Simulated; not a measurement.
# NiF2N2, PBE +U: a self-consistent calculation at fixed positions

Program: an electronic-structure code (development build), plane waves with its own PAW datasets. The cell is a known structure type with other elements put in, then strained and with its atoms displaced. It was generated, and needn't be a real material.

## Input

Lengths are in Å, energies in eV and positions fractional. Keys for the starting density, mixing and convergence are left out.

```yaml
crystal:
  lattice:
    - [0.00155, 2.938325, -0.00182]
    - [2.937525, 0.00155, 0.000112]
    - [1.469347, 1.473044, -5.026318]
  atoms:
    - { symbol: Ni, position: [0.009601, 0.976638, 0.006413] }
    - { symbol: F, position: [0.275131, 0.336824, 0.303588] }
    - { symbol: F, position: [0.670315, 0.67577, 0.693877] }
    - { symbol: "N", position: [0.130736, 0.160178, 0.71043] }
    - { symbol: "N", position: [0.894597, 0.879222, 0.307837] }
kpoints:
  mp_grid: { grid: [6, 6, 4], shift: [0.0, 0.0, 0.0] }
magnetization:
  spin_polarized: true
scf:
  occupations: { method: fermi_dirac }
hamiltonian:
  pseudopotentials: { kind: paw }
  xc: pbe
  hubbard: { projectors: atomic, sites: [{ species: Ni, l: d, u_eff: 2.16 }] }
basis:
  ecutwfc: 420
```

## Result

- Free energy: -8208.0463 eV per cell, -1641.6093 eV per atom (its zero depends on the PAW datasets)
- Energy extrapolated to zero smearing: -8207.9904 eV per cell
- Valence electrons: 42
- k-points at the start of the run: 76
- Spin: collinear
- Total spin moment of the cell: about -0.5 μB

Electrons near each atom are the smooth valence density's integral over a sphere (radii in Å: Ni 1.38, F 0.96, N 1.02). The spheres may overlap, only waves up to 11 Å⁻¹ are summed, and the values aren't ionic charges. The spin moments are the program's own, from other spheres that don't overlap.

| Atom | Electrons | Spin moment, μB |
|---|---|---|
| Ni 1 | 19.77 | 0.04 |
| F 2 | 6.59 | -0.05 |
| F 3 | 6.56 | -0.09 |
| N 4 | 4.95 | -0.06 |
| N 5 | 4.92 | -0.25 |

Eigenvalues of the Hubbard occupation matrices (spin up; spin down):

- Ni 1 3d: 0.83 0.85 0.86 0.98 0.99; 0.81 0.83 0.85 0.98 0.99

Long-wave Fourier components of the smooth valence density, as its integral over the cell times exp(-iG·r), in electrons:

| h k l | d, Å | Re | Im |
|---|---|---|---|
| 0 0 1 | 5.026 | 9.13 | -0.49 |
| 1 0 1 | 2.821 | 7.73 | -3.06 |
| 0 1 0 | 2.820 | 11.8 | 1.62 |
| 0 1 1 | 2.820 | 9.55 | 0.98 |
| 1 0 0 | 2.819 | 14.2 | -1.70 |
| 0 0 2 | 2.513 | 0.45 | -0.62 |
| 1 0 2 | 2.210 | 13.9 | 0.63 |
| 0 1 -1 | 2.209 | 15.4 | 1.95 |
| 0 1 2 | 2.209 | 15.0 | 1.54 |
| 1 0 -1 | 2.208 | 15.9 | 1.26 |
| 1 1 1 | 2.079 | 22.4 | 0.48 |
| 1 -1 0 | 2.076 | 22.7 | -0.33 |
| 1 1 2 | 1.921 | 8.63 | 0.65 |
| 1 1 0 | 1.920 | 4.88 | 0.32 |

This state isn't known to be the ground state.
